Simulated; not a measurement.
# Pd8Pr4Ag4, a composed functional: a self-consistent calculation at fixed positions

Program: an electronic-structure code (development build), plane waves with its own PAW datasets. The cell is a known structure type with other elements put in, at an estimated volume. It was generated, and needn't be a real material.

## Input

Lengths are in Å, energies in eV and positions fractional. Keys for the starting density, mixing and convergence are left out.

```yaml
crystal:
  lattice:
    - [20.267077, 0.0, 0.0]
    - [0.0, 3.862988, 0.0]
    - [0.0, 0.0, 3.922136]
  atoms:
    - { symbol: Pd, position: [0.00161, 0.25, 0.2016] }
    - { symbol: Pd, position: [0.49839, 0.75, 0.7016] }
    - { symbol: Pd, position: [0.50161, 0.25, 0.2984] }
    - { symbol: Pd, position: [0.99839, 0.75, 0.7984] }
    - { symbol: Pr, position: [0.11571, 0.25, 0.7253] }
    - { symbol: Pr, position: [0.38429, 0.75, 0.2253] }
    - { symbol: Pr, position: [0.61571, 0.25, 0.7747] }
    - { symbol: Pr, position: [0.88429, 0.75, 0.2747] }
    - { symbol: Ag, position: [0.25021, 0.25, 0.2244] }
    - { symbol: Ag, position: [0.24979, 0.75, 0.7244] }
    - { symbol: Ag, position: [0.75021, 0.25, 0.2756] }
    - { symbol: Ag, position: [0.74979, 0.75, 0.7756] }
    - { symbol: Pd, position: [0.33884, 0.25, 0.7247] }
    - { symbol: Pd, position: [0.16116, 0.75, 0.2247] }
    - { symbol: Pd, position: [0.83884, 0.25, 0.7753] }
    - { symbol: Pd, position: [0.66116, 0.75, 0.2753] }
kpoints:
  mp_grid: { grid: [1, 5, 5], shift: [0.0, 0.5, 0.0] }
magnetization:
  spin_polarized: false
scf:
  occupations: { method: fermi_dirac }
  lower_state_search: "off"
hamiltonian:
  pseudopotentials: { kind: paw }
  xc:
    exchange: { pbe: { weight: 1.0, kappa: 1.156, mu: 0.1969 } }
    correlation: pbesol
basis:
  ecutwfc: 420
```

## Result

- Free energy: -113799.4904 eV per cell, -7112.4682 eV per atom (its zero depends on the PAW datasets)
- Energy extrapolated to zero smearing: -113798.5638 eV per cell
- Valence electrons: 272
- k-points at the start of the run: 9
- Spin: not polarised

Electrons near each atom are the smooth valence density's integral over a sphere (radii in Å: Pd 1.40, Pr 1.40, Ag 1.40). The spheres may overlap, only waves up to 11 Å⁻¹ are summed, and the values aren't ionic charges.

| Atom | Electrons |
|---|---|
| Pd 1 | 17.34 |
| Pd 2 | 17.34 |
| Pd 3 | 17.34 |
| Pd 4 | 17.34 |
| Pr 5 | 10.50 |
| Pr 6 | 10.50 |
| Pr 7 | 10.50 |
| Pr 8 | 10.50 |
| Ag 9 | 18.35 |
| Ag 10 | 18.35 |
| Ag 11 | 18.35 |
| Ag 12 | 18.35 |
| Pd 13 | 17.49 |
| Pd 14 | 17.49 |
| Pd 15 | 17.49 |
| Pd 16 | 17.49 |

Long-wave Fourier components of the smooth valence density, as its integral over the cell times exp(-iG·r), in electrons:

| h k l | d, Å | Re | Im |
|---|---|---|---|
| 2 0 0 | 10.133 | -28.6 | 0.00 |
| 4 0 0 | 5.067 | 52.5 | 0.00 |
| 1 0 1 | 3.851 | 17.6 | 0.00 |
| 1 0 -1 | 3.851 | 17.6 | 0.00 |
| 2 0 1 | 3.658 | -20.4 | 0.00 |
| 2 0 -1 | 3.658 | 20.4 | 0.00 |
| 2 1 0 | 3.610 | 18.8 | 0.00 |
| 2 -1 0 | 3.610 | -18.8 | 0.00 |
| 3 0 1 | 3.392 | 9.57 | 0.00 |
| 3 0 -1 | 3.392 | 9.57 | 0.00 |
| 6 0 0 | 3.378 | 36.8 | 0.00 |
| 4 0 1 | 3.102 | 40.4 | 0.00 |
| 4 0 -1 | 3.102 | -40.4 | 0.00 |
| 4 1 0 | 3.072 | -44.9 | 0.00 |

This state isn't known to be the ground state.
